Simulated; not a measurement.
# Rb2Y2Zn2Te6, r2SCAN: a self-consistent calculation at fixed positions

Program: an electronic-structure code (development build), plane waves with its own PAW datasets. The cell is a known structure type with other elements put in, then strained and with its atoms displaced. It was generated, and needn't be a real material.

## Input

Lengths are in Å, energies in eV and positions fractional. Keys for the starting density, mixing and convergence are left out.

```yaml
crystal:
  lattice:
    - [4.235515, -0.070693, -0.069171]
    - [2.252422, -8.168749, 0.150918]
    - [0.183086, 0.257754, -11.787261]
  atoms:
    - { symbol: Rb, position: [0.734065, 0.502846, 0.748578] }
    - { symbol: Rb, position: [0.261635, 0.486688, 0.24698] }
    - { symbol: "Y", position: [0.985055, 0.002945, 0.992376] }
    - { symbol: "Y", position: [0.012822, 0.002785, 0.49803] }
    - { symbol: Zn, position: [0.482472, 0.081595, 0.742645] }
    - { symbol: Zn, position: [0.550835, 0.905332, 0.254269] }
    - { symbol: Te, position: [0.383315, 0.246138, 0.950648] }
    - { symbol: Te, position: [0.605208, 0.759372, 0.435452] }
    - { symbol: Te, position: [0.577269, 0.763545, 0.047256] }
    - { symbol: Te, position: [0.374162, 0.222864, 0.552023] }
    - { symbol: Te, position: [0.034742, 0.88547, 0.761732] }
    - { symbol: Te, position: [0.961346, 0.11592, 0.258357] }
kpoints:
  mp_grid: { grid: [5, 3, 2], shift: [0.5, 0.0, 0.0] }
magnetization:
  spin_polarized: false
scf:
  occupations: { method: fermi_dirac }
  lower_state_search: "off"
hamiltonian:
  pseudopotentials: { kind: paw }
  xc: r2scan
basis:
  ecutwfc: 500
```

## Result

- Free energy: -62909.8779 eV per cell, -5242.4898 eV per atom (its zero depends on the PAW datasets)
- Energy extrapolated to zero smearing: -62909.8779 eV per cell
- Valence electrons: 160
- k-points at the start of the run: 16
- Spin: not polarised

Electrons near each atom are the smooth valence density's integral over a sphere (radii in Å: Rb 1.40, Y 1.40, Zn 1.40, Te 1.40). The spheres may overlap, only waves up to 11 Å⁻¹ are summed, and the values aren't ionic charges.

| Atom | Electrons |
|---|---|
| Rb 1 | 7.45 |
| Rb 2 | 7.45 |
| Y 3 | 8.89 |
| Y 4 | 8.92 |
| Zn 5 | 11.30 |
| Zn 6 | 11.30 |
| Te 7 | 14.25 |
| Te 8 | 14.32 |
| Te 9 | 14.27 |
| Te 10 | 14.35 |
| Te 11 | 14.31 |
| Te 12 | 14.26 |

Long-wave Fourier components of the smooth valence density, as its integral over the cell times exp(-iG·r), in electrons:

| h k l | d, Å | Re | Im |
|---|---|---|---|
| 0 0 1 | 11.774 | 0.26 | -0.64 |
| 0 1 0 | 8.124 | 49.8 | -0.02 |
| 0 1 -1 | 6.833 | -12.8 | 0.46 |
| 0 1 1 | 6.549 | 8.48 | 2.48 |
| 0 0 2 | 5.887 | -2.23 | 5.65 |
| 0 1 -2 | 4.873 | -1.33 | -3.64 |
| 0 1 2 | 4.667 | -8.41 | 0.64 |
| 1 1 0 | 4.130 | -15.2 | -2.34 |
| 0 2 0 | 4.062 | -9.73 | -0.23 |
| 1 0 0 | 4.062 | -19.8 | -1.19 |
| 0 0 3 | 3.925 | 4.92 | -0.02 |
| 1 1 1 | 3.923 | -14.0 | 2.75 |
| 0 2 -1 | 3.895 | 0.97 | 2.60 |
| 1 0 1 | 3.892 | 6.73 | 0.79 |

This state isn't known to be the ground state.
